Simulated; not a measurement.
# Na2Cl3F, r2SCAN: a self-consistent calculation at fixed positions

Program: an electronic-structure code (development build), plane waves with its own PAW datasets. The cell is a crystal's, with a point defect. It was generated, and needn't be a real material.

## Input

Lengths are in Å, energies in eV and positions fractional. Keys for the starting density, mixing and convergence are left out.

```yaml
crystal:
  lattice:
    - [3.957424, -0.034941, 0.044094]
    - [-0.034941, 3.933747, -0.102252]
    - [0.077739, -0.180271, 7.476294]
  atoms:
    - { symbol: Na, position: [0.252268, 0.245167, 0.200028] }
    - { symbol: Na, position: [0.782833, 0.764399, 0.788484] }
    - { symbol: Cl, position: [0.262897, 0.776242, 0.020605] }
    - { symbol: F, position: [0.744973, 0.259274, 0.020455] }
    - { symbol: Cl, position: [0.272214, 0.239637, 0.654116] }
    - { symbol: Cl, position: [0.768893, 0.755783, 0.354199] }
kpoints:
  mp_grid: { grid: [5, 5, 3], shift: [0.0, 0.5, 0.0] }
magnetization:
  spin_polarized: false
scf:
  occupations: { method: fermi_dirac }
  lower_state_search: "off"
hamiltonian:
  pseudopotentials: { kind: paw }
  xc: r2scan
basis:
  ecutwfc: 500
```

## Result

- Free energy: -7041.4882 eV per cell, -1173.5814 eV per atom (its zero depends on the PAW datasets)
- Energy extrapolated to zero smearing: -7041.3464 eV per cell
- Valence electrons: 46
- k-points at the start of the run: 38
- Spin: not polarised

Electrons near each atom are the smooth valence density's integral over a sphere (radii in Å: Na 1.40, Cl 1.28, F 0.96). The spheres may overlap, only waves up to 11 Å⁻¹ are summed, and the values aren't ionic charges.

| Atom | Electrons |
|---|---|
| Na 1 | 8.52 |
| Na 2 | 8.26 |
| Cl 3 | 6.12 |
| F 4 | 6.59 |
| Cl 5 | 6.06 |
| Cl 6 | 6.02 |

Long-wave Fourier components of the smooth valence density, as its integral over the cell times exp(-iG·r), in electrons:

| h k l | d, Å | Re | Im |
|---|---|---|---|
| 0 0 1 | 7.468 | 10.1 | -1.32 |
| 1 0 0 | 3.956 | 0.73 | 1.32 |
| 0 1 0 | 3.930 | 1.78 | -1.64 |
| 0 0 2 | 3.734 | -4.76 | -3.44 |
| 0 1 -1 | 3.551 | 7.21 | -2.88 |
| 1 0 1 | 3.527 | -6.57 | 1.66 |
| 1 0 -1 | 3.466 | 6.25 | 0.32 |
| 0 1 1 | 3.408 | -6.67 | -2.01 |
| 1 -1 0 | 2.812 | 10.6 | -2.68 |
| 0 1 -2 | 2.777 | 12.6 | -2.31 |
| 1 1 0 | 2.765 | -10.3 | 1.57 |
| 1 0 2 | 2.744 | -13.3 | 3.58 |
| 1 0 -2 | 2.688 | 10.2 | 0.59 |
| 1 -1 1 | 2.676 | -7.08 | 0.68 |

This state isn't known to be the ground state.
